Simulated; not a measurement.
# S5MoP2, r2SCAN: a self-consistent calculation at fixed positions

Program: an electronic-structure code (development build), plane waves with its own PAW datasets. The system is an isolated atom, molecule or cluster in a periodic box.

## Input

Lengths are in Å, energies in eV and positions fractional. Keys for the starting density, mixing and convergence are left out.

```yaml
crystal:
  lattice:
    - [15.674496, 0.0, 0.0]
    - [0.0, 17.085598, 0.0]
    - [0.0, 0.0, 14.577968]
  atoms:
    - { symbol: S, position: [0.564411476, 0.549091614, 0.401477674] }
    - { symbol: S, position: [0.533683258, 0.619818938, 0.598522326] }
    - { symbol: Mo, position: [0.626608156, 0.657446659, 0.479611672] }
    - { symbol: P, position: [0.499249513, 0.534672679, 0.510440855] }
    - { symbol: S, position: [0.449297496, 0.348093306, 0.413256873] }
    - { symbol: S, position: [0.564609722, 0.438988899, 0.575494496] }
    - { symbol: S, position: [0.373391844, 0.513595801, 0.517165028] }
    - { symbol: P, position: [0.495803233, 0.342553341, 0.541088158] }
kpoints:
  mp_grid: { grid: [1, 1, 1], shift: [0.0, 0.0, 0.0] }
magnetization:
  spin_polarized: false
scf:
  occupations: { method: fermi_dirac }
  lower_state_search: "off"
hamiltonian:
  pseudopotentials: { kind: paw }
  xc: r2scan
basis:
  ecutwfc: 500
```

## Result

- Free energy: -11009.4677 eV per cell, -1376.1835 eV per atom (its zero depends on the PAW datasets)
- Energy extrapolated to zero smearing: -11009.4272 eV per cell
- Valence electrons: 54
- k-points at the start of the run: 1
- Spin: not polarised

Electrons near each atom are the smooth valence density's integral over a sphere (radii in Å: S 1.32, Mo 1.40, P 1.39). The spheres may overlap, only waves up to 11 Å⁻¹ are summed, and the values aren't ionic charges.

| Atom | Electrons |
|---|---|
| S 1 | 5.62 |
| S 2 | 5.50 |
| Mo 3 | 12.43 |
| P 4 | 5.85 |
| S 5 | 5.30 |
| S 6 | 5.56 |
| S 7 | 5.37 |
| P 8 | 4.78 |

Long-wave Fourier components of the smooth valence density, as its integral over the cell times exp(-iG·r), in electrons:

| h k l | d, Å | Re | Im |
|---|---|---|---|
| 0 1 0 | 17.086 | -39.5 | 7.44 |
| 1 0 0 | 15.675 | -45.2 | 8.97 |
| 0 0 1 | 14.578 | -48.1 | 0.09 |
| 1 1 0 | 11.550 | 23.6 | -9.14 |
| 1 -1 0 | 11.550 | 42.7 | -0.82 |
| 0 1 1 | 11.090 | 34.5 | -7.84 |
| 0 1 -1 | 11.090 | 35.5 | -6.60 |
| 1 0 1 | 10.675 | 40.2 | -8.56 |
| 1 0 -1 | 10.675 | 39.7 | -7.63 |
| 1 1 1 | 9.053 | -19.9 | 11.0 |
| 1 1 -1 | 9.053 | -20.9 | 5.56 |
| 1 -1 1 | 9.053 | -39.2 | -1.04 |
| 1 -1 -1 | 9.053 | -36.9 | 1.43 |
| 0 2 0 | 8.543 | 9.62 | -10.1 |

This state isn't known to be the ground state.
